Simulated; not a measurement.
# Pb2Pd2O4, PBE: a self-consistent calculation at fixed positions

Program: an electronic-structure code (development build), plane waves with its own PAW datasets. The cell is strained, with displaced atoms. It was generated, and needn't be a real material.

## Input

Lengths are in Å, energies in eV and positions fractional. Keys for the starting density, mixing and convergence are left out.

```yaml
crystal:
  lattice:
    - [0.013436, -0.014645, 4.695515]
    - [4.751851, -2.802505, 2.36998]
    - [4.695058, 2.727425, -2.342704]
  atoms:
    - { symbol: Pb, position: [0.003393, 0.740242, 0.222855] }
    - { symbol: Pb, position: [0.988138, 0.249447, 0.762349] }
    - { symbol: Pd, position: [0.468185, 0.003366, 0.507466] }
    - { symbol: Pd, position: [0.465954, 0.512036, 0.973048] }
    - { symbol: O, position: [0.014393, 0.339041, 0.34443] }
    - { symbol: O, position: [0.452068, 0.147009, 0.129159] }
    - { symbol: O, position: [0.98813, 0.66591, 0.62782] }
    - { symbol: O, position: [0.470094, 0.866809, 0.844778] }
kpoints:
  mp_grid: { grid: [5, 4, 4], shift: [0.0, 0.0, 0.5] }
magnetization:
  spin_polarized: false
scf:
  occupations: { method: fermi_dirac }
  lower_state_search: "off"
hamiltonian:
  pseudopotentials: { kind: paw }
  xc: pbe
basis:
  ecutwfc: 420
```

## Result

- Free energy: -40023.7217 eV per cell, -5002.9652 eV per atom (its zero depends on the PAW datasets)
- Energy extrapolated to zero smearing: -40023.7078 eV per cell
- Valence electrons: 88
- k-points at the start of the run: 40
- Spin: not polarised

Electrons near each atom are the smooth valence density's integral over a sphere (radii in Å: Pb 1.40, Pd 1.40, O 0.95). The spheres may overlap, only waves up to 11 Å⁻¹ are summed, and the values aren't ionic charges.

| Atom | Electrons |
|---|---|
| Pb 1 | 11.99 |
| Pb 2 | 12.10 |
| Pd 3 | 17.70 |
| Pd 4 | 17.40 |
| O 5 | 5.68 |
| O 6 | 5.64 |
| O 7 | 5.64 |
| O 8 | 5.70 |

Long-wave Fourier components of the smooth valence density, as the integral over the cell of the density times exp(-iG·r), in electrons:

| h k l | d, Å | Re | Im |
|---|---|---|---|
| 0 1 0 | 4.795 | 0.68 | 0.54 |
| 0 0 1 | 4.730 | 2.32 | 3.27 |
| 0 1 1 | 4.723 | -14.7 | 0.87 |
| 1 1 0 | 4.214 | -12.3 | -1.77 |
| 1 0 -1 | 4.195 | -8.68 | 2.29 |
| 1 1 -1 | 3.586 | 8.42 | 0.07 |
| 1 0 0 | 3.564 | -7.78 | -7.26 |
| 1 2 0 | 2.876 | -38.7 | -3.40 |
| 1 -1 -1 | 2.853 | 34.2 | 4.30 |
| 1 1 1 | 2.837 | 34.4 | 6.54 |
| 1 0 -2 | 2.836 | -35.1 | -0.34 |
| 0 1 -1 | 2.757 | -18.4 | 0.69 |
| 0 2 1 | 2.753 | -1.58 | 1.34 |
| 0 1 2 | 2.716 | 4.30 | -3.15 |

This state isn't known to be the ground state.
